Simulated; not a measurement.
# Ca2CuO3, r2SCAN0: a self-consistent calculation at fixed positions

Program: an electronic-structure code (development build), plane waves with its own PAW datasets. The cell matches entry 2002257 of the Crystallography Open Database, at 1.004 times its volume per atom.

## Input

Lengths are in Å, energies in eV and positions fractional. Keys for the starting density, mixing and convergence are left out.

```yaml
crystal:
  lattice:
    - [0.0, 0.0, 3.263373]
    - [0.0, -3.784071, 0.0]
    - [6.127712, 1.892035, -1.631687]
  atoms:
    - { symbol: Ca, position: [0.65, 0.15, 0.3], spin: 0.0 }
    - { symbol: Ca, position: [0.35, 0.85, 0.7], spin: 0.0 }
    - { symbol: Cu, position: [0.0, 0.5, 0.0], spin: 1.0 }
    - { symbol: O, position: [0.84, 0.34, 0.68], spin: 0.0 }
    - { symbol: O, position: [0.16, 0.66, 0.32], spin: 0.0 }
    - { symbol: O, position: [0.0, 0.0, 0.0], spin: 0.0 }
kpoints:
  mp_grid: { grid: [6, 5, 3], shift: [0, 0, 0] }
magnetization:
  spin_polarized: true
scf:
  occupations: { method: fermi_dirac }
hamiltonian:
  pseudopotentials: { kind: paw }
  xc: r2scan0
basis:
  ecutwfc: 500
```

## Result

- Free energy: -11983.2118 eV per cell, -1997.2020 eV per atom (its zero depends on the PAW datasets)
- Energy extrapolated to zero smearing: -11983.2118 eV per cell
- Valence electrons: 57
- k-points at the start of the run: 46
- Spin: collinear
- Total spin moment of the cell: about 1.0 μB

Electrons near each atom are the smooth valence density's integral over a sphere (radii in Å: Ca 1.40, Cu 1.40, O 0.95). The spheres may overlap, only waves up to 11 Å⁻¹ are summed, and the values aren't ionic charges. The spin moments are the program's own, from other spheres that don't overlap.

| Atom | Electrons | Spin moment, μB |
|---|---|---|
| Ca 1 | 8.57 | 0.00 |
| Ca 2 | 8.57 | 0.00 |
| Cu 3 | 19.25 | 0.74 |
| O 4 | 5.73 | 0.09 |
| O 5 | 5.73 | 0.09 |
| O 6 | 5.81 | 0.11 |

Long-wave Fourier components of the smooth valence density, as its integral over the cell times exp(-iG·r), in electrons:

| h k l | d, Å | Re | Im |
|---|---|---|---|
| 0 0 1 | 6.128 | 13.2 | 0.00 |
| 0 1 0 | 3.616 | -8.24 | 0.00 |
| 0 1 -1 | 3.616 | -8.24 | 0.00 |
| 1 0 0 | 3.154 | 17.7 | 0.00 |
| 1 0 -1 | 3.154 | 17.7 | 0.00 |
| 0 0 2 | 3.064 | 3.90 | 0.00 |
| 0 1 1 | 2.776 | -10.9 | 0.00 |
| 0 1 -2 | 2.776 | -10.9 | 0.00 |
| 1 0 1 | 2.550 | 18.6 | 0.00 |
| 1 0 -2 | 2.550 | 18.6 | 0.00 |
| 1 1 -1 | 2.471 | -26.4 | 0.00 |
| 1 -1 0 | 2.471 | -26.4 | 0.00 |
| 1 1 0 | 2.292 | -3.12 | 0.00 |
| 1 1 -2 | 2.292 | -3.12 | 0.00 |

This state isn't known to be the ground state.
